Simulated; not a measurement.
# RuDy, a composed functional: a self-consistent calculation at fixed positions

Program: an electronic-structure code (development build), plane waves with its own PAW datasets. The system is an isolated atom, molecule or cluster in a periodic box.

## Input

Lengths are in Å, energies in eV and positions fractional. Keys for the starting density, mixing and convergence are left out.

```yaml
crystal:
  lattice:
    - [7.524627, 0.0, 0.0]
    - [0.0, 12.293577, 0.0]
    - [0.0, 0.0, 8.668883]
  atoms:
    - { symbol: Ru, position: [0.50182784, 0.300106023, 0.430707363], spin: 4.0 }
    - { symbol: Dy, position: [0.49817216, 0.699893977, 0.569292637], spin: 4.0 }
kpoints:
  mp_grid: { grid: [1, 1, 1], shift: [0.0, 0.0, 0.0] }
magnetization:
  spin_polarized: true
scf:
  occupations: { method: fermi_dirac }
hamiltonian:
  pseudopotentials: { kind: paw }
  xc:
    exchange: { pbe: { weight: 1.0, kappa: 1.068, mu: 0.2599 } }
    correlation: lda
basis:
  ecutwfc: 420
```

## Result

- Free energy: -16694.1740 eV per cell, -8347.0870 eV per atom (its zero depends on the PAW datasets)
- Energy extrapolated to zero smearing: -16694.1087 eV per cell
- Valence electrons: 36
- k-points at the start of the run: 1
- Spin: collinear
- Total spin moment of the cell: about 8.0 μB

Electrons near each atom are the smooth valence density's integral over a sphere (radii in Å: Ru 1.40, Dy 1.40). The spheres may overlap, only waves up to 11 Å⁻¹ are summed, and the values aren't ionic charges. The spin moments are the program's own, from other spheres that don't overlap.

| Atom | Electrons | Spin moment, μB |
|---|---|---|
| Ru 1 | 14.46 | 3.60 |
| Dy 2 | 17.68 | 4.22 |

Long-wave Fourier components of the smooth valence density, as its integral over the cell times exp(-iG·r), in electrons:

| h k l | d, Å | Re | Im |
|---|---|---|---|
| 0 1 0 | 12.294 | -10.7 | 3.35 |
| 0 0 1 | 8.669 | -30.2 | 1.43 |
| 1 0 0 | 7.525 | -32.5 | -0.04 |
| 0 1 1 | 7.085 | -3.86 | -3.27 |
| 0 1 -1 | 7.085 | 22.0 | -2.43 |
| 1 1 0 | 6.418 | 10.1 | -3.06 |
| 1 -1 0 | 6.418 | 9.42 | 3.09 |
| 0 2 0 | 6.147 | -25.2 | -1.87 |
| 1 0 1 | 5.683 | 27.8 | -1.31 |
| 1 0 -1 | 5.683 | 27.5 | 1.38 |
| 1 1 1 | 5.158 | 3.20 | 3.14 |
| 1 1 -1 | 5.158 | -20.4 | 2.29 |
| 1 -1 1 | 5.158 | -19.9 | -2.34 |
| 1 -1 -1 | 5.158 | 3.87 | -3.13 |

This state isn't known to be the ground state.
